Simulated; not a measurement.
# P8Li2B2, r2SCAN: a self-consistent calculation at fixed positions

Program: an electronic-structure code (development build), plane waves with its own PAW datasets. The cell is a known structure type with other elements put in, at an estimated volume. It was generated, and needn't be a real material.

## Input

Lengths are in Å, energies in eV and positions fractional. Keys for the starting density, mixing and convergence are left out.

```yaml
crystal:
  lattice:
    - [-8.176058, 0.0, 0.0]
    - [0.0, -3.363905, 3.354334]
    - [0.0, 3.363905, 3.354334]
  atoms:
    - { symbol: P, position: [0.75, 0.19602, 0.7549] }
    - { symbol: P, position: [0.25, 0.7549, 0.19602] }
    - { symbol: Li, position: [0.0, 0.0, 0.0] }
    - { symbol: Li, position: [0.5, 0.0, 0.0] }
    - { symbol: B, position: [0.75, 0.016, 0.48496] }
    - { symbol: B, position: [0.25, 0.48496, 0.016] }
    - { symbol: P, position: [0.90376, 0.82263, 0.47225] }
    - { symbol: P, position: [0.09624, 0.47225, 0.82263] }
    - { symbol: P, position: [0.59624, 0.82263, 0.47225] }
    - { symbol: P, position: [0.40376, 0.47225, 0.82263] }
    - { symbol: P, position: [0.75, 0.2399, 0.25086] }
    - { symbol: P, position: [0.25, 0.25086, 0.2399] }
kpoints:
  mp_grid: { grid: [3, 4, 4], shift: [0.5, 0.5, 0.5] }
magnetization:
  spin_polarized: false
scf:
  occupations: { method: fermi_dirac }
  lower_state_search: "off"
hamiltonian:
  pseudopotentials: { kind: paw }
  xc: r2scan
basis:
  ecutwfc: 500
```

## Result

- Free energy: -6774.8583 eV per cell, -564.5715 eV per atom (its zero depends on the PAW datasets)
- Energy extrapolated to zero smearing: -6774.7688 eV per cell
- Valence electrons: 52
- k-points at the start of the run: 12
- Spin: not polarised

Electrons near each atom are the smooth valence density's integral over a sphere (radii in Å: P 1.39, Li 1.40, B 1.15). The spheres may overlap, only waves up to 11 Å⁻¹ are summed, and the values aren't ionic charges.

| Atom | Electrons |
|---|---|
| P 1 | 5.25 |
| P 2 | 5.25 |
| Li 3 | 3.03 |
| Li 4 | 3.03 |
| B 5 | 5.48 |
| B 6 | 5.48 |
| P 7 | 5.00 |
| P 8 | 5.00 |
| P 9 | 5.00 |
| P 10 | 5.00 |
| P 11 | 5.20 |
| P 12 | 5.20 |

Long-wave Fourier components of the smooth valence density, as its integral over the cell times exp(-iG·r), in electrons:

| h k l | d, Å | Re | Im |
|---|---|---|---|
| 0 0 1 | 4.750 | 2.38 | -2.12 |
| 0 1 0 | 4.750 | 2.38 | -2.12 |
| 1 0 1 | 4.107 | -2.10 | -9.87 |
| 1 0 -1 | 4.107 | 2.10 | -9.87 |
| 1 1 0 | 4.107 | 2.10 | 9.87 |
| 1 -1 0 | 4.107 | -2.10 | 9.87 |
| 2 0 0 | 4.088 | -7.15 | 0.00 |
| 0 1 -1 | 3.364 | -4.60 | 0.00 |
| 0 1 1 | 3.354 | -2.34 | -7.32 |
| 1 1 -1 | 3.111 | 3.93 | 0.00 |
| 1 -1 1 | 3.111 | -3.93 | 0.00 |
| 2 0 1 | 3.099 | 2.34 | 4.88 |
| 2 0 -1 | 3.099 | 2.34 | -4.88 |
| 2 1 0 | 3.099 | 2.34 | 4.88 |

This state isn't known to be the ground state.
